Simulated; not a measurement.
# C4Ag3S4N4, PBE: a self-consistent calculation at fixed positions

Program: an electronic-structure code (development build), plane waves with its own PAW datasets. The cell is a crystal's, with a point defect. It was generated, and needn't be a real material.

## Input

Lengths are in Å, energies in eV and positions fractional. Keys for the starting density, mixing and convergence are left out.

```yaml
crystal:
  lattice:
    - [4.340145, 3.966983, -0.082424]
    - [4.292975, -3.915191, 0.046651]
    - [0.528586, 0.135084, -7.981259]
  atoms:
    - { symbol: C, position: [0.566725, 0.200197, 0.913137] }
    - { symbol: C, position: [0.309147, 0.93954, 0.590258] }
    - { symbol: C, position: [0.441162, 0.804404, 0.089606] }
    - { symbol: C, position: [0.689894, 0.059219, 0.408455] }
    - { symbol: Ag, position: [0.746966, 0.537829, 0.59534] }
    - { symbol: Ag, position: [0.962597, 0.752057, 0.906154] }
    - { symbol: Ag, position: [0.244711, 0.461618, 0.403611] }
    - { symbol: S, position: [0.73226, 0.287881, 0.300297] }
    - { symbol: S, position: [0.210593, 0.778482, 0.201178] }
    - { symbol: S, position: [0.273802, 0.707948, 0.70303] }
    - { symbol: S, position: [0.791099, 0.231947, 0.805561] }
    - { symbol: "N", position: [0.368353, 0.232768, 0.955458] }
    - { symbol: "N", position: [0.266906, 0.124165, 0.547001] }
    - { symbol: "N", position: [0.636759, 0.765879, 0.043207] }
    - { symbol: "N", position: [0.731883, 0.873641, 0.451804] }
kpoints:
  mp_grid: { grid: [3, 3, 3], shift: [0.0, 0.5, 0.0] }
magnetization:
  spin_polarized: false
scf:
  occupations: { method: fermi_dirac }
  lower_state_search: "off"
hamiltonian:
  pseudopotentials: { kind: paw }
  xc: pbe
basis:
  ecutwfc: 420
```

## Result

- Free energy: -28912.1666 eV per cell, -1927.4778 eV per atom (its zero depends on the PAW datasets)
- Energy extrapolated to zero smearing: -28912.0750 eV per cell
- Valence electrons: 117
- k-points at the start of the run: 14
- Spin: not polarised

Electrons near each atom are the smooth valence density's integral over a sphere (radii in Å: C 1.06, Ag 1.40, S 1.32, N 1.02). The spheres may overlap, only waves up to 11 Å⁻¹ are summed, and the values aren't ionic charges.

| Atom | Electrons |
|---|---|
| C 1 | 4.97 |
| C 2 | 5.07 |
| C 3 | 4.89 |
| C 4 | 5.09 |
| Ag 5 | 17.96 |
| Ag 6 | 18.01 |
| Ag 7 | 17.94 |
| S 8 | 5.67 |
| S 9 | 5.79 |
| S 10 | 5.76 |
| S 11 | 5.87 |
| N 12 | 5.19 |
| N 13 | 5.41 |
| N 14 | 5.30 |
| N 15 | 5.41 |

Long-wave Fourier components of the smooth valence density, as its integral over the cell times exp(-iG·r), in electrons:

| h k l | d, Å | Re | Im |
|---|---|---|---|
| 0 0 1 | 7.976 | -14.1 | 9.62 |
| 1 0 0 | 5.841 | 2.02 | 4.13 |
| 0 1 0 | 5.785 | -17.6 | 16.5 |
| 1 0 1 | 4.883 | -7.66 | 11.4 |
| 0 1 1 | 4.735 | 11.5 | 12.6 |
| 0 1 -1 | 4.633 | 25.3 | 13.1 |
| 1 0 -1 | 4.559 | 19.5 | -4.73 |
| 1 1 0 | 4.306 | -7.80 | 14.4 |
| 0 0 2 | 3.988 | 22.6 | 14.2 |
| 1 -1 0 | 3.939 | -0.05 | -14.1 |
| 1 1 1 | 3.905 | 11.7 | 10.9 |
| 1 1 -1 | 3.683 | -4.89 | 13.0 |
| 1 -1 1 | 3.579 | 23.7 | -9.22 |
| 1 -1 -1 | 3.487 | -27.5 | -13.5 |

This state isn't known to be the ground state.
